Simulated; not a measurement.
# ClLuO4Bi2, r2SCAN: a self-consistent calculation at fixed positions

Program: an electronic-structure code (development build), plane waves with its own PAW datasets. The cell is strained, with displaced atoms. It was generated, and needn't be a real material.

## Input

Lengths are in Å, energies in eV and positions fractional. Keys for the starting density, mixing and convergence are left out.

```yaml
crystal:
  lattice:
    - [3.808759, 0.010012, -0.003535]
    - [0.010012, 3.803861, 0.01297]
    - [-0.008189, 0.030044, 8.824339]
  atoms:
    - { symbol: Cl, position: [0.008556, 0.967731, 0.488109] }
    - { symbol: Lu, position: [0.041085, 0.938298, 0.994728] }
    - { symbol: O, position: [0.512221, 0.980218, 0.878487] }
    - { symbol: O, position: [0.988831, 0.492295, 0.81721] }
    - { symbol: O, position: [0.483743, 0.010319, 0.153384] }
    - { symbol: O, position: [0.012606, 0.478021, 0.129644] }
    - { symbol: Bi, position: [0.533556, 0.468544, 0.699182] }
    - { symbol: Bi, position: [0.50444, 0.517987, 0.294161] }
kpoints:
  mp_grid: { grid: [5, 5, 2], shift: [0.0, 0.5, 0.0] }
magnetization:
  spin_polarized: false
scf:
  occupations: { method: fermi_dirac }
  lower_state_search: "off"
hamiltonian:
  pseudopotentials: { kind: paw }
  xc: r2scan
total_charge: 1
basis:
  ecutwfc: 500
```

## Result

- Free energy: -42938.9781 eV per cell, -5367.3723 eV per atom (its zero depends on the PAW datasets)
- Energy extrapolated to zero smearing: -42938.8964 eV per cell
- Valence electrons: 85
- k-points at the start of the run: 26
- Spin: not polarised

Electrons near each atom are the smooth valence density's integral over a sphere (radii in Å: Cl 1.28, Lu 1.40, O 0.95, Bi 1.40). The spheres may overlap, only waves up to 11 Å⁻¹ are summed, and the values aren't ionic charges.

| Atom | Electrons |
|---|---|
| Cl 1 | 6.18 |
| Lu 2 | 23.08 |
| O 3 | 5.65 |
| O 4 | 5.70 |
| O 5 | 5.62 |
| O 6 | 5.64 |
| Bi 7 | 12.62 |
| Bi 8 | 12.51 |

Long-wave Fourier components of the smooth valence density, as its integral over the cell times exp(-iG·r), in electrons:

| h k l | d, Å | Re | Im |
|---|---|---|---|
| 0 0 1 | 8.824 | 23.1 | 0.46 |
| 0 0 2 | 4.412 | 2.50 | 0.39 |
| 1 0 0 | 3.809 | 4.36 | -3.10 |
| 0 1 0 | 3.804 | 3.43 | 6.77 |
| 0 1 1 | 3.502 | 20.9 | 5.04 |
| 1 0 -1 | 3.499 | 20.8 | -7.42 |
| 1 0 1 | 3.494 | 15.5 | -3.16 |
| 0 1 -1 | 3.484 | 17.8 | 7.27 |
| 0 0 3 | 2.941 | 10.6 | -0.25 |
| 0 1 2 | 2.891 | 29.7 | 11.1 |
| 1 0 -2 | 2.886 | 30.1 | -6.43 |
| 1 0 2 | 2.880 | 29.5 | -5.29 |
| 0 1 -2 | 2.871 | 35.7 | 4.40 |
| 1 1 0 | 2.699 | 16.1 | 0.39 |

This state isn't known to be the ground state.
